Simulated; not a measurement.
# Dy2As4Cu2, r2SCAN: a self-consistent calculation at fixed positions

Program: an electronic-structure code (development build), plane waves with its own PAW datasets. The cell is a known structure type with other elements put in, at an estimated volume. It was generated, and needn't be a real material.

## Input

Lengths are in Å, energies in eV and positions fractional. Keys for the starting density, mixing and convergence are left out.

```yaml
crystal:
  lattice:
    - [3.89642304, 0.0, 0.0]
    - [0.0, 3.89642304, 0.0]
    - [0.0, 0.0, 9.88938323]
  atoms:
    - { symbol: Dy, position: [0.25, 0.25, 0.23803], spin: 5.0 }
    - { symbol: Dy, position: [0.75, 0.75, 0.76197], spin: -5.0 }
    - { symbol: As, position: [0.75, 0.25, 0.0] }
    - { symbol: As, position: [0.25, 0.75, 0.0] }
    - { symbol: As, position: [0.75, 0.75, 0.34006] }
    - { symbol: As, position: [0.25, 0.25, 0.65994] }
    - { symbol: Cu, position: [0.75, 0.25, 0.5], spin: 1.0 }
    - { symbol: Cu, position: [0.25, 0.75, 0.5], spin: -1.0 }
kpoints:
  mp_grid: { grid: [5, 5, 2], shift: [0.5, 0.5, 0.5] }
magnetization:
  spin_polarized: true
scf:
  occupations: { method: fermi_dirac }
hamiltonian:
  pseudopotentials: { kind: paw }
  xc: r2scan
basis:
  ecutwfc: 500
```

## Result

- Free energy: -53964.3868 eV per cell, -6745.5483 eV per atom (its zero depends on the PAW datasets)
- Energy extrapolated to zero smearing: -53964.3130 eV per cell
- Valence electrons: 138
- k-points at the start of the run: 25 (the crystal's symmetry wasn't imposed)
- Spin: collinear
- Total spin moment of the cell: about 0.0 μB

Electrons near each atom are the smooth valence density's integral over a sphere (radii in Å: Dy 1.40, As 1.40, Cu 1.40). The spheres may overlap, only waves up to 11 Å⁻¹ are summed, and the values aren't ionic charges. The spin moments are the program's own, from other spheres that don't overlap.

| Atom | Electrons | Spin moment, μB |
|---|---|---|
| Dy 1 | 17.75 | 4.87 |
| Dy 2 | 17.75 | -4.87 |
| As 3 | 14.08 | 0.00 |
| As 4 | 14.08 | 0.00 |
| As 5 | 14.37 | -0.01 |
| As 6 | 14.37 | 0.01 |
| Cu 7 | 18.69 | 0.00 |
| Cu 8 | 18.69 | 0.00 |

Long-wave Fourier components of the smooth valence density, as its integral over the cell times exp(-iG·r), in electrons:

| h k l | d, Å | Re | Im |
|---|---|---|---|
| 0 0 1 | 9.889 | -20.8 | 0.00 |
| 0 0 2 | 4.945 | 16.4 | 0.00 |
| 0 1 1 | 3.625 | -9.07 | 0.00 |
| 0 1 -1 | 3.625 | 9.07 | 0.00 |
| 1 0 1 | 3.625 | -9.08 | 0.00 |
| 1 0 -1 | 3.625 | 9.08 | 0.00 |
| 0 0 3 | 3.296 | 6.12 | 0.00 |
| 0 1 2 | 3.060 | -22.3 | -0.01 |
| 0 1 -2 | 3.060 | 22.3 | 0.01 |
| 1 0 2 | 3.060 | -22.3 | 0.00 |
| 1 0 -2 | 3.060 | 22.3 | 0.00 |
| 1 1 0 | 2.755 | 4.58 | 0.00 |
| 1 -1 0 | 2.755 | -4.58 | 0.00 |
| 1 1 1 | 2.654 | -0.80 | 0.00 |

This state isn't known to be the ground state. An open f shell has many self-consistent states, and a run often ends in a higher one.
